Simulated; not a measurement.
# Ru3TmB2, a composed functional: a self-consistent calculation at fixed positions

Program: an electronic-structure code (development build), plane waves with its own PAW datasets. The cell matches entry 1510823 of the Crystallography Open Database, at 1.014 times its volume per atom.

## Input

Lengths are in Å, energies in eV and positions fractional. Keys for the starting density, mixing and convergence are left out.

```yaml
crystal:
  lattice:
    - [5.48582593, 0.0, 0.0]
    - [-2.74291297, 4.75085987, 0.0]
    - [0.0, 0.0, 3.02569268]
  atoms:
    - { symbol: Ru, position: [0.5, 0.0, 0.5] }
    - { symbol: Ru, position: [0.5, 0.5, 0.5] }
    - { symbol: Ru, position: [0.0, 0.5, 0.5] }
    - { symbol: Tm, position: [0.0, 0.0, 0.0] }
    - { symbol: B, position: [0.3333, 0.6667, 0.0] }
    - { symbol: B, position: [0.6666, 0.3333, 0.0] }
kpoints:
  mp_grid: { grid: [4, 4, 6], shift: [0.0, 0.0, 0.0] }
magnetization:
  spin_polarized: false
scf:
  occupations: { method: fermi_dirac, width: 0.1185 }
  lower_state_search: standard
hamiltonian:
  pseudopotentials: { kind: paw }
  xc: { exchange: r2scan, correlation: pbe }
basis:
  ecutwfc: 500
```

## Result

- Free energy: -30905.8056 eV per cell, -5150.9676 eV per atom (its zero depends on the PAW datasets)
- Energy extrapolated to zero smearing: -30905.5551 eV per cell
- Valence electrons: 77
- k-points at the start of the run: 28
- Spin: not polarised

Electrons near each atom are the smooth valence density's integral over a sphere (radii in Å: Ru 1.40, Tm 1.40, B 1.15). The spheres may overlap, only waves up to 11 Å⁻¹ are summed, and the values aren't ionic charges.

| Atom | Electrons |
|---|---|
| Ru 1 | 15.54 |
| Ru 2 | 15.54 |
| Ru 3 | 15.54 |
| Tm 4 | 20.90 |
| B 5 | 3.16 |
| B 6 | 3.16 |

Long-wave Fourier components of the smooth valence density, as its integral over the cell times exp(-iG·r), in electrons:

| h k l | d, Å | Re | Im |
|---|---|---|---|
| 1 -1 0 | 4.751 | 4.13 | 0.00 |
| 1 0 0 | 4.751 | 4.13 | 0.00 |
| 0 1 0 | 4.751 | 4.13 | 0.00 |
| 0 0 1 | 3.026 | -10.6 | 0.00 |
| 2 -1 0 | 2.743 | 8.23 | 0.00 |
| 1 -2 0 | 2.743 | 8.23 | 0.00 |
| 1 1 0 | 2.743 | 8.23 | 0.00 |
| 1 0 1 | 2.552 | 21.3 | 0.00 |
| 1 0 -1 | 2.552 | 21.3 | 0.00 |
| 1 -1 1 | 2.552 | 21.3 | 0.00 |
| 1 -1 -1 | 2.552 | 21.3 | 0.00 |
| 0 1 1 | 2.552 | 21.3 | 0.00 |
| 0 1 -1 | 2.552 | 21.3 | 0.00 |
| 2 -2 0 | 2.375 | 34.9 | 0.00 |

This state isn't known to be the ground state.
